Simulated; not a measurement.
# GdSi2Ru3, r2SCAN: a self-consistent calculation at fixed positions

Program: an electronic-structure code (development build), plane waves with its own PAW datasets. The cell is a known structure type with other elements put in, at an estimated volume. It was generated, and needn't be a real material.

## Input

Lengths are in Å, energies in eV and positions fractional. Keys for the starting density, mixing and convergence are left out.

```yaml
crystal:
  lattice:
    - [5.962611, 0.0, 0.0]
    - [-2.981306, 5.163776, 0.0]
    - [0.0, 0.0, 3.28253]
  atoms:
    - { symbol: Gd, position: [0.0, 0.0, 0.0] }
    - { symbol: Si, position: [0.3333, 0.6667, 0.0] }
    - { symbol: Si, position: [0.6666, 0.3333, 0.0] }
    - { symbol: Ru, position: [0.5, 0.0, 0.5] }
    - { symbol: Ru, position: [0.5, 0.5, 0.5] }
    - { symbol: Ru, position: [0.0, 0.5, 0.5] }
kpoints:
  mp_grid: { grid: [4, 4, 6], shift: [0.0, 0.0, 0.5] }
magnetization:
  spin_polarized: false
scf:
  occupations: { method: cold, width: 0.089 }
  lower_state_search: "off"
hamiltonian:
  pseudopotentials: { kind: paw }
  xc: r2scan
basis:
  ecutwfc: 500
```

## Result

- Free energy: -28291.5734 eV per cell, -4715.2622 eV per atom (its zero depends on the PAW datasets)
- Energy extrapolated to zero smearing: -28291.5714 eV per cell
- Valence electrons: 74
- k-points at the start of the run: 21
- Spin: not polarised

Electrons near each atom are the smooth valence density's integral over a sphere (radii in Å: Gd 1.40, Si 1.40, Ru 1.40). The spheres may overlap, only waves up to 11 Å⁻¹ are summed, and the values aren't ionic charges.

| Atom | Electrons |
|---|---|
| Gd 1 | 15.72 |
| Si 2 | 4.15 |
| Si 3 | 4.15 |
| Ru 4 | 15.41 |
| Ru 5 | 15.40 |
| Ru 6 | 15.40 |

Long-wave Fourier components of the smooth valence density, as the integral over the cell of the density times exp(-iG·r), in electrons:

| h k l | d, Å | Re | Im |
|---|---|---|---|
| 0 1 0 | 5.164 | -1.48 | 0.00 |
| 1 0 0 | 5.164 | -1.49 | 0.00 |
| 1 -1 0 | 5.164 | -1.49 | 0.00 |
| 0 0 1 | 3.283 | -17.4 | 0.00 |
| 1 1 0 | 2.981 | 2.67 | 0.00 |
| 1 -2 0 | 2.981 | 2.67 | 0.00 |
| 2 -1 0 | 2.981 | 2.67 | 0.00 |
| 0 1 1 | 2.770 | 17.9 | 0.00 |
| 0 1 -1 | 2.770 | 17.9 | 0.00 |
| 1 0 1 | 2.770 | 17.9 | 0.00 |
| 1 0 -1 | 2.770 | 17.9 | 0.00 |
| 1 -1 1 | 2.770 | 17.9 | 0.00 |
| 1 -1 -1 | 2.770 | 17.9 | 0.00 |
| 0 2 0 | 2.582 | 33.2 | 0.00 |

A later search on this cell and these settings reached a state 82 meV per atom lower, so the state above isn't the ground state. Spin polarisation was switched off, and a magnetic state may lie much lower.
